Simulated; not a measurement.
# O6WSr2Ru, r2SCAN: a self-consistent calculation at fixed positions

Program: an electronic-structure code (development build), plane waves with its own PAW datasets. The cell is a known structure type with other elements put in, at an estimated volume. It was generated, and needn't be a real material.

## Input

Lengths are in Å, energies in eV and positions fractional. Keys for the starting density, mixing and convergence are left out.

```yaml
crystal:
  lattice:
    - [0.0, 5.56969491, 0.0]
    - [5.56969491, 0.0, 0.0]
    - [2.78484746, 2.78484746, -3.96551694]
  atoms:
    - { symbol: O, position: [0.227, 0.289, 0.0] }
    - { symbol: O, position: [0.289, 0.773, 0.0] }
    - { symbol: O, position: [0.773, 0.711, 0.0] }
    - { symbol: O, position: [0.711, 0.227, 0.0] }
    - { symbol: O, position: [0.255, 0.255, 0.49] }
    - { symbol: O, position: [0.745, 0.745, 0.51] }
    - { symbol: W, position: [0.5, 0.5, 0.0] }
    - { symbol: Sr, position: [0.75, 0.25, 0.5] }
    - { symbol: Sr, position: [0.25, 0.75, 0.5] }
    - { symbol: Ru, position: [0.0, 0.0, 0.0] }
kpoints:
  mp_grid: { grid: [4, 4, 5], shift: [0.0, 0.0, 0.0] }
magnetization:
  spin_polarized: false
scf:
  occupations: { method: methfessel_paxton, width: 0.0158 }
  lower_state_search: "off"
hamiltonian:
  pseudopotentials: { kind: paw }
  xc: r2scan
basis:
  ecutwfc: 500
```

## Result

- Free energy: -26819.0488 eV per cell, -2681.9049 eV per atom (its zero depends on the PAW datasets)
- Energy extrapolated to zero smearing: -26819.0488 eV per cell
- Valence electrons: 86
- k-points at the start of the run: 42
- Spin: not polarised

Electrons near each atom are the smooth valence density's integral over a sphere (radii in Å: O 0.95, W 1.40, Sr 1.40, Ru 1.40). The spheres may overlap, only waves up to 11 Å⁻¹ are summed, and the values aren't ionic charges.

| Atom | Electrons |
|---|---|
| O 1 | 5.82 |
| O 2 | 5.82 |
| O 3 | 5.82 |
| O 4 | 5.82 |
| O 5 | 5.81 |
| O 6 | 5.81 |
| W 7 | 13.50 |
| Sr 8 | 8.04 |
| Sr 9 | 8.04 |
| Ru 10 | 15.59 |

Long-wave Fourier components of the smooth valence density, as its integral over the cell times exp(-iG·r), in electrons:

| h k l | d, Å | Re | Im |
|---|---|---|---|
| 0 1 1 | 4.558 | 1.10 | 0.00 |
| 1 0 1 | 4.558 | 1.10 | 0.00 |
| 0 1 0 | 4.558 | 1.10 | 0.00 |
| 1 0 0 | 4.558 | 1.10 | 0.00 |
| 0 0 1 | 3.966 | 19.0 | 0.00 |
| 1 1 1 | 3.938 | 18.2 | 0.00 |
| 1 -1 0 | 3.938 | 18.2 | 0.00 |
| 1 1 0 | 2.794 | 14.8 | 0.00 |
| 1 1 2 | 2.794 | 14.8 | 0.00 |
| 1 -1 1 | 2.794 | 14.8 | 0.00 |
| 1 -1 -1 | 2.794 | 14.8 | 0.00 |
| 0 2 1 | 2.785 | 16.7 | 0.00 |
| 2 0 1 | 2.785 | 16.7 | 0.00 |
| 0 1 2 | 2.388 | 2.21 | 0.00 |

This state isn't known to be the ground state.
